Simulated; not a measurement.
# CdB2Co3, PBE: a self-consistent calculation at fixed positions

Program: an electronic-structure code (development build), plane waves with its own PAW datasets. The cell is a known structure type with other elements put in, then strained and with its atoms displaced. It was generated, and needn't be a real material.

## Input

Lengths are in Å, energies in eV and positions fractional. Keys for the starting density, mixing and convergence are left out.

```yaml
crystal:
  lattice:
    - [2.582885, 4.41916, -0.00227]
    - [-2.406305, 4.317211, -0.085129]
    - [0.050053, -0.030482, 3.096106]
  atoms:
    - { symbol: Cd, position: [0.023294, 0.986694, 0.061675] }
    - { symbol: B, position: [0.355576, 0.343719, 0.032334] }
    - { symbol: B, position: [0.665218, 0.627839, 0.964974] }
    - { symbol: Co, position: [0.502226, 0.482291, 0.491452] }
    - { symbol: Co, position: [0.460003, 0.089342, 0.448727] }
    - { symbol: Co, position: [0.039091, 0.471271, 0.451908] }
kpoints:
  mp_grid: { grid: [4, 4, 6], shift: [0.0, 0.5, 0.5] }
magnetization:
  spin_polarized: false
scf:
  occupations: { method: fermi_dirac }
  lower_state_search: "off"
hamiltonian:
  pseudopotentials: { kind: paw }
  xc: pbe
basis:
  ecutwfc: 420
```

## Result

- Free energy: -23941.9364 eV per cell, -3990.3227 eV per atom (its zero depends on the PAW datasets)
- Energy extrapolated to zero smearing: -23941.8543 eV per cell
- Valence electrons: 77
- k-points at the start of the run: 48
- Spin: not polarised

Electrons near each atom are the smooth valence density's integral over a sphere (radii in Å: Cd 1.40, B 1.15, Co 1.39). The spheres may overlap, only waves up to 11 Å⁻¹ are summed, and the values aren't ionic charges.

| Atom | Electrons |
|---|---|
| Cd 1 | 18.74 |
| B 2 | 3.66 |
| B 3 | 2.67 |
| Co 4 | 17.72 |
| Co 5 | 17.87 |
| Co 6 | 17.44 |

Long-wave Fourier components of the smooth valence density, as its integral over the cell times exp(-iG·r), in electrons:

| h k l | d, Å | Re | Im |
|---|---|---|---|
| 1 0 0 | 4.407 | -0.78 | -9.29 |
| 1 1 0 | 4.365 | 1.12 | 5.84 |
| 0 1 0 | 4.254 | -2.88 | -10.9 |
| 0 0 1 | 3.094 | -21.7 | -13.8 |
| 2 1 0 | 2.559 | 2.62 | -0.66 |
| 1 0 1 | 2.555 | 18.4 | 0.07 |
| 0 1 -1 | 2.550 | 25.4 | 13.4 |
| 1 1 -1 | 2.550 | 18.7 | -7.66 |
| 1 0 -1 | 2.510 | 23.7 | 7.16 |
| 1 1 1 | 2.500 | 21.5 | -3.90 |
| 1 -1 0 | 2.492 | 6.41 | -7.97 |
| 1 2 0 | 2.469 | 6.24 | 8.10 |
| 0 1 1 | 2.458 | 19.6 | 6.13 |
| 2 0 0 | 2.204 | 37.9 | -3.02 |

This state isn't known to be the ground state.
